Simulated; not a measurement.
# S6Ga4, r2SCAN: a self-consistent calculation at fixed positions

Program: an electronic-structure code (development build), plane waves with its own PAW datasets. The cell is disordered. It was generated, and needn't be a real material.

## Input

Lengths are in Å, energies in eV and positions fractional. Keys for the starting density, mixing and convergence are left out.

```yaml
crystal:
  lattice:
    - [5.132914, -0.546534, 0.409317]
    - [-0.241042, 6.710867, -0.598525]
    - [-0.847621, 0.20862, 6.730242]
  atoms:
    - { symbol: S, position: [0.45243, 0.506983, 0.341425] }
    - { symbol: S, position: [0.751003, 0.551334, 0.943826] }
    - { symbol: Ga, position: [0.49942, 0.019934, 0.316505] }
    - { symbol: Ga, position: [0.506368, 0.13936, 0.891009] }
    - { symbol: Ga, position: [0.991658, 0.037349, 0.083608] }
    - { symbol: Ga, position: [0.287616, 0.703493, 0.993879] }
    - { symbol: S, position: [0.926638, 0.34805, 0.371835] }
    - { symbol: S, position: [0.069733, 0.318554, 0.765145] }
    - { symbol: S, position: [0.596487, 0.7945, 0.654983] }
    - { symbol: S, position: [0.073371, 0.70424, 0.587494] }
kpoints:
  mp_grid: { grid: [4, 3, 3], shift: [0.5, 0.5, 0.5] }
magnetization:
  spin_polarized: false
scf:
  occupations: { method: fermi_dirac, width: 0.028 }
  lower_state_search: "off"
hamiltonian:
  pseudopotentials: { kind: paw }
  xc: r2scan
basis:
  ecutwfc: 500
```

## Result

- Free energy: -20589.5970 eV per cell, -2058.9597 eV per atom (its zero depends on the PAW datasets)
- Energy extrapolated to zero smearing: -20589.5870 eV per cell
- Valence electrons: 88
- k-points at the start of the run: 18
- Spin: not polarised

Electrons near each atom are the smooth valence density's integral over a sphere (radii in Å: S 1.32, Ga 1.40). The spheres may overlap, only waves up to 11 Å⁻¹ are summed, and the values aren't ionic charges.

| Atom | Electrons |
|---|---|
| S 1 | 4.90 |
| S 2 | 4.98 |
| Ga 3 | 11.56 |
| Ga 4 | 11.58 |
| Ga 5 | 11.59 |
| Ga 6 | 11.60 |
| S 7 | 4.92 |
| S 8 | 4.98 |
| S 9 | 4.97 |
| S 10 | 4.95 |

Long-wave Fourier components of the smooth valence density, as its integral over the cell times exp(-iG·r), in electrons:

| h k l | d, Å | Re | Im |
|---|---|---|---|
| 0 0 1 | 6.766 | 18.2 | -3.06 |
| 0 1 0 | 6.656 | 12.4 | 0.82 |
| 1 0 0 | 5.113 | -9.53 | -6.03 |
| 0 1 -1 | 4.896 | 9.66 | 8.09 |
| 0 1 1 | 4.607 | 5.38 | -8.54 |
| 1 -1 0 | 4.386 | -16.5 | 3.43 |
| 1 0 -1 | 4.196 | 1.44 | -7.14 |
| 1 0 1 | 3.971 | 1.54 | -5.31 |
| 1 1 0 | 3.789 | 0.89 | 0.97 |
| 1 -1 -1 | 3.696 | -1.98 | -1.21 |
| 1 -1 1 | 3.666 | 4.24 | -2.58 |
| 1 1 -1 | 3.420 | 18.6 | 7.54 |
| 0 0 2 | 3.383 | 8.00 | 11.7 |
| 0 2 0 | 3.328 | 5.53 | -18.2 |

This state isn't known to be the ground state.
